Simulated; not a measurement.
# Mn2NdSi2, r2SCAN: a self-consistent calculation at fixed positions

Program: an electronic-structure code (development build), plane waves with its own PAW datasets. The cell is strained, with displaced atoms. It was generated, and needn't be a real material.

## Input

Lengths are in Å, energies in eV and positions fractional. Keys for the starting density, mixing and convergence are left out.

```yaml
crystal:
  lattice:
    - [-0.006121, 3.989011, 0.000671]
    - [3.976687, -0.006121, 0.002335]
    - [1.982218, 1.990564, -5.231993]
  atoms:
    - { symbol: Mn, position: [0.746068, 0.24212, 0.506287], spin: 4.5 }
    - { symbol: Mn, position: [0.249397, 0.752081, 0.478536], spin: 4.5 }
    - { symbol: Nd, position: [0.007263, 0.010614, 0.999866], spin: 3.0 }
    - { symbol: Si, position: [0.401571, 0.387101, 0.24125], spin: 0.0 }
    - { symbol: Si, position: [0.639725, 0.615942, 0.75663], spin: 0.0 }
kpoints:
  mp_grid: { grid: [5, 5, 4], shift: [0.5, 0.5, 0.0] }
magnetization:
  spin_polarized: true
scf:
  occupations: { method: gaussian, width: 0.0519 }
hamiltonian:
  pseudopotentials: { kind: paw }
  xc: r2scan
basis:
  ecutwfc: 500
```

## Result

- Free energy: -16434.2057 eV per cell, -3286.8411 eV per atom (its zero depends on the PAW datasets)
- Energy extrapolated to zero smearing: -16434.2028 eV per cell
- Valence electrons: 52
- k-points at the start of the run: 51
- Spin: collinear
- Total spin moment of the cell: about 3.3 μB

Electrons near each atom are the smooth valence density's integral over a sphere (radii in Å: Mn 1.40, Nd 1.40, Si 1.40). The spheres may overlap, only waves up to 11 Å⁻¹ are summed, and the values aren't ionic charges. The spin moments are the program's own, from other spheres that don't overlap.

| Atom | Electrons | Spin moment, μB |
|---|---|---|
| Mn 1 | 14.67 | 3.12 |
| Mn 2 | 14.69 | -3.03 |
| Nd 3 | 11.57 | 3.13 |
| Si 4 | 3.82 | -0.01 |
| Si 5 | 3.75 | -0.01 |

Long-wave Fourier components of the smooth valence density, as its integral over the cell times exp(-iG·r), in electrons:

| h k l | d, Å | Re | Im |
|---|---|---|---|
| 0 0 1 | 5.234 | -15.3 | -1.25 |
| 1 0 0 | 3.728 | 5.40 | -0.04 |
| 1 0 1 | 3.727 | 3.91 | -0.15 |
| 0 1 0 | 3.719 | 6.27 | -0.51 |
| 0 1 1 | 3.716 | 7.07 | -0.46 |
| 1 -1 0 | 2.821 | -12.2 | -0.03 |
| 1 1 1 | 2.812 | -12.2 | -2.52 |
| 1 0 -1 | 2.627 | 8.22 | -0.46 |
| 1 0 2 | 2.626 | 9.50 | -0.04 |
| 0 1 -1 | 2.624 | 4.07 | -0.31 |
| 0 1 2 | 2.621 | 3.69 | -0.68 |
| 0 0 2 | 2.617 | 22.4 | 1.75 |
| 1 -1 1 | 2.484 | 23.0 | 0.90 |
| 1 -1 -1 | 2.482 | 23.0 | -0.84 |

This state isn't known to be the ground state. An open f shell has many self-consistent states, and a run often ends in a higher one.
